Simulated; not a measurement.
# Cu6S4K2Ni, a composed functional: a self-consistent calculation at fixed positions

Program: an electronic-structure code (development build), plane waves with its own PAW datasets. The cell is a crystal's, with a point defect. It was generated, and needn't be a real material.

## Input

Lengths are in Å, energies in eV and positions fractional. Keys for the starting density, mixing and convergence are left out.

```yaml
crystal:
  lattice:
    - [0.002408, 4.024254, -0.003044]
    - [7.589106, -2.007619, 0.013842]
    - [3.340066, 0.007779, -7.709651]
  atoms:
    - { symbol: Cu, position: [0.061582, 0.125353, 0.594705] }
    - { symbol: Cu, position: [0.941924, 0.881457, 0.397618] }
    - { symbol: S, position: [0.192508, 0.3849, 0.320207] }
    - { symbol: S, position: [0.809221, 0.602612, 0.686196] }
    - { symbol: Cu, position: [0.688749, 0.376051, 0.573013] }
    - { symbol: Cu, position: [0.307084, 0.623132, 0.424543] }
    - { symbol: K, position: [0.136842, 0.268494, 0.955903] }
    - { symbol: K, position: [0.867976, 0.729428, 0.044456] }
    - { symbol: Cu, position: [0.595517, 0.195074, 0.354356] }
    - { symbol: Cu, position: [0.401988, 0.808529, 0.64118] }
    - { symbol: S, position: [0.525267, 0.042167, 0.758852] }
    - { symbol: S, position: [0.476556, 0.958279, 0.237213] }
    - { symbol: Ni, position: [0.935335, 0.840208, 0.671677] }
kpoints:
  mp_grid: { grid: [5, 3, 3], shift: [0.0, 0.5, 0.0] }
magnetization:
  spin_polarized: false
scf:
  occupations: { method: cold, width: 0.0114 }
  lower_state_search: "off"
hamiltonian:
  pseudopotentials: { kind: paw }
  xc: { exchange: r2scan, correlation: pbe }
basis:
  ecutwfc: 500
```

## Result

- Free energy: -52339.0090 eV per cell, -4026.0776 eV per atom (its zero depends on the PAW datasets)
- Energy extrapolated to zero smearing: -52339.0090 eV per cell
- Valence electrons: 174
- k-points at the start of the run: 23
- Spin: not polarised

Electrons near each atom are the smooth valence density's integral over a sphere (radii in Å: Cu 1.40, S 1.32, K 1.40, Ni 1.38). The spheres may overlap, only waves up to 11 Å⁻¹ are summed, and the values aren't ionic charges.

| Atom | Electrons |
|---|---|
| Cu 1 | 19.02 |
| Cu 2 | 18.71 |
| S 3 | 5.41 |
| S 4 | 6.32 |
| Cu 5 | 18.52 |
| Cu 6 | 18.47 |
| K 7 | 7.83 |
| K 8 | 7.85 |
| Cu 9 | 18.46 |
| Cu 10 | 19.26 |
| S 11 | 5.43 |
| S 12 | 5.45 |
| Ni 13 | 19.57 |

Long-wave Fourier components of the smooth valence density, as its integral over the cell times exp(-iG·r), in electrons:

| h k l | d, Å | Re | Im |
|---|---|---|---|
| 0 0 1 | 7.715 | -80.9 | 13.9 |
| 0 1 0 | 6.970 | 22.0 | 13.3 |
| 0 1 1 | 6.644 | -20.3 | 1.41 |
| 0 1 -1 | 4.380 | 3.54 | -12.2 |
| 0 1 2 | 4.141 | -6.55 | -14.8 |
| 1 0 0 | 3.867 | 9.15 | 5.19 |
| 1 -1 0 | 3.866 | 6.15 | -9.08 |
| 0 0 2 | 3.857 | 11.7 | -12.0 |
| 0 2 1 | 3.788 | -9.83 | -12.4 |
| 1 0 1 | 3.622 | -0.23 | 9.60 |
| 1 -1 -1 | 3.617 | -0.08 | -6.48 |
| 0 2 0 | 3.485 | -31.7 | 13.7 |
| 0 2 2 | 3.322 | 14.7 | -2.02 |
| 1 -1 1 | 3.315 | 6.53 | 13.3 |

This state isn't known to be the ground state.
